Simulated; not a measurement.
# Sn2PtBrTa2, r2SCAN: a self-consistent calculation at fixed positions

Program: an electronic-structure code (development build), plane waves with its own PAW datasets. The cell is a crystal's, with a point defect. It was generated, and needn't be a real material.

## Input

Lengths are in Å, energies in eV and positions fractional. Keys for the starting density, mixing and convergence are left out.

```yaml
crystal:
  lattice:
    - [-3.250437, -0.036236, 3.260148]
    - [3.390985, -0.033446, 3.400696]
    - [0.00279, 6.745486, -0.069682]
  atoms:
    - { symbol: Sn, position: [0.026197, 0.965668, 0.98492] }
    - { symbol: Sn, position: [0.416163, 0.497148, 0.518939] }
    - { symbol: Pt, position: [0.97001, 0.451072, 0.264958] }
    - { symbol: Br, position: [0.434088, 0.989303, 0.705434] }
    - { symbol: Ta, position: [0.979953, 0.994476, 0.526606] }
    - { symbol: Ta, position: [0.547031, 0.479204, 0.014623] }
kpoints:
  mp_grid: { grid: [4, 4, 3], shift: [0.5, 0.5, 0.0] }
magnetization:
  spin_polarized: false
scf:
  occupations: { method: fermi_dirac }
  lower_state_search: "off"
hamiltonian:
  pseudopotentials: { kind: paw }
  xc: r2scan
basis:
  ecutwfc: 500
```

## Result

- Free energy: -47289.4950 eV per cell, -7881.5825 eV per atom (its zero depends on the PAW datasets)
- Energy extrapolated to zero smearing: -47289.4002 eV per cell
- Valence electrons: 79
- k-points at the start of the run: 24
- Spin: not polarised

Electrons near each atom are the smooth valence density's integral over a sphere (radii in Å: Sn 1.40, Pt 1.40, Br 1.40, Ta 1.40). The spheres may overlap, only waves up to 11 Å⁻¹ are summed, and the values aren't ionic charges.

| Atom | Electrons |
|---|---|
| Sn 1 | 12.19 |
| Sn 2 | 12.30 |
| Pt 3 | 17.00 |
| Br 4 | 6.47 |
| Ta 5 | 11.01 |
| Ta 6 | 10.80 |

Long-wave Fourier components of the smooth valence density, as its integral over the cell times exp(-iG·r), in electrons:

| h k l | d, Å | Re | Im |
|---|---|---|---|
| 0 0 1 | 6.744 | -2.95 | -7.15 |
| 0 1 0 | 4.802 | -9.29 | -2.87 |
| 1 0 0 | 4.603 | 11.6 | -2.44 |
| 0 1 -1 | 3.938 | 7.65 | -17.2 |
| 0 1 1 | 3.886 | -1.50 | 19.5 |
| 1 0 -1 | 3.830 | -2.94 | 19.2 |
| 1 0 1 | 3.775 | 6.53 | -9.21 |
| 0 0 2 | 3.372 | 16.9 | -3.83 |
| 1 1 0 | 3.328 | 17.3 | -2.29 |
| 1 -1 0 | 3.318 | 14.8 | -1.08 |
| 1 1 -1 | 3.009 | 7.45 | -14.3 |
| 1 -1 -1 | 2.979 | -0.05 | -20.3 |
| 1 -1 1 | 2.976 | 3.24 | 0.45 |
| 1 1 1 | 2.960 | -2.05 | 4.32 |

This state isn't known to be the ground state.
